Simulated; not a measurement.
# F6MoP, r2SCAN: a self-consistent calculation at fixed positions

Program: an electronic-structure code (development build), plane waves with its own PAW datasets. The cell is a known structure type with other elements put in, at an estimated volume. It was generated, and needn't be a real material.

## Input

Lengths are in Å, energies in eV and positions fractional. Keys for the starting density, mixing and convergence are left out.

```yaml
crystal:
  lattice:
    - [0.0, 4.07843749, 4.07843749]
    - [4.07843749, 0.0, 4.07843749]
    - [4.07843749, 4.07843749, 0.0]
  atoms:
    - { symbol: F, position: [0.788, 0.212, 0.212] }
    - { symbol: F, position: [0.212, 0.788, 0.212] }
    - { symbol: F, position: [0.212, 0.788, 0.788] }
    - { symbol: F, position: [0.788, 0.212, 0.788] }
    - { symbol: F, position: [0.212, 0.212, 0.788] }
    - { symbol: F, position: [0.788, 0.788, 0.212] }
    - { symbol: Mo, position: [0.0, 0.0, 0.0] }
    - { symbol: P, position: [0.5, 0.5, 0.5] }
kpoints:
  mp_grid: { grid: [4, 4, 4], shift: [0.0, 0.0, 0.0] }
magnetization:
  spin_polarized: false
scf:
  occupations: { method: fermi_dirac }
  lower_state_search: "off"
hamiltonian:
  pseudopotentials: { kind: paw }
  xc: r2scan
basis:
  ecutwfc: 500
```

## Result

- Free energy: -10578.2031 eV per cell, -1322.2754 eV per atom (its zero depends on the PAW datasets)
- Energy extrapolated to zero smearing: -10578.0405 eV per cell
- Valence electrons: 61
- k-points at the start of the run: 8
- Spin: not polarised

Electrons near each atom are the smooth valence density's integral over a sphere (radii in Å: F 0.96, Mo 1.40, P 1.39). The spheres may overlap, only waves up to 11 Å⁻¹ are summed, and the values aren't ionic charges.

| Atom | Electrons |
|---|---|
| F 1 | 6.88 |
| F 2 | 6.88 |
| F 3 | 6.88 |
| F 4 | 6.88 |
| F 5 | 6.88 |
| F 6 | 6.88 |
| Mo 7 | 16.33 |
| P 8 | 3.79 |

Long-wave Fourier components of the smooth valence density, as its integral over the cell times exp(-iG·r), in electrons:

| h k l | d, Å | Re | Im |
|---|---|---|---|
| 0 0 1 | 4.709 | 16.2 | 0.00 |
| 0 1 0 | 4.709 | 16.2 | 0.00 |
| 1 0 0 | 4.709 | 16.2 | 0.00 |
| 1 1 1 | 4.709 | 16.2 | 0.00 |
| 0 1 1 | 4.078 | 25.8 | 0.00 |
| 1 0 1 | 4.078 | 25.8 | 0.00 |
| 1 1 0 | 4.078 | 25.8 | 0.00 |
| 0 1 -1 | 2.884 | 0.40 | 0.00 |
| 1 0 -1 | 2.884 | 0.40 | 0.00 |
| 1 1 2 | 2.884 | 0.40 | 0.00 |
| 1 2 1 | 2.884 | 0.40 | 0.00 |
| 1 -1 0 | 2.884 | 0.40 | 0.00 |
| 2 1 1 | 2.884 | 0.40 | 0.00 |
| 0 1 2 | 2.459 | 3.31 | 0.00 |

This state isn't known to be the ground state.
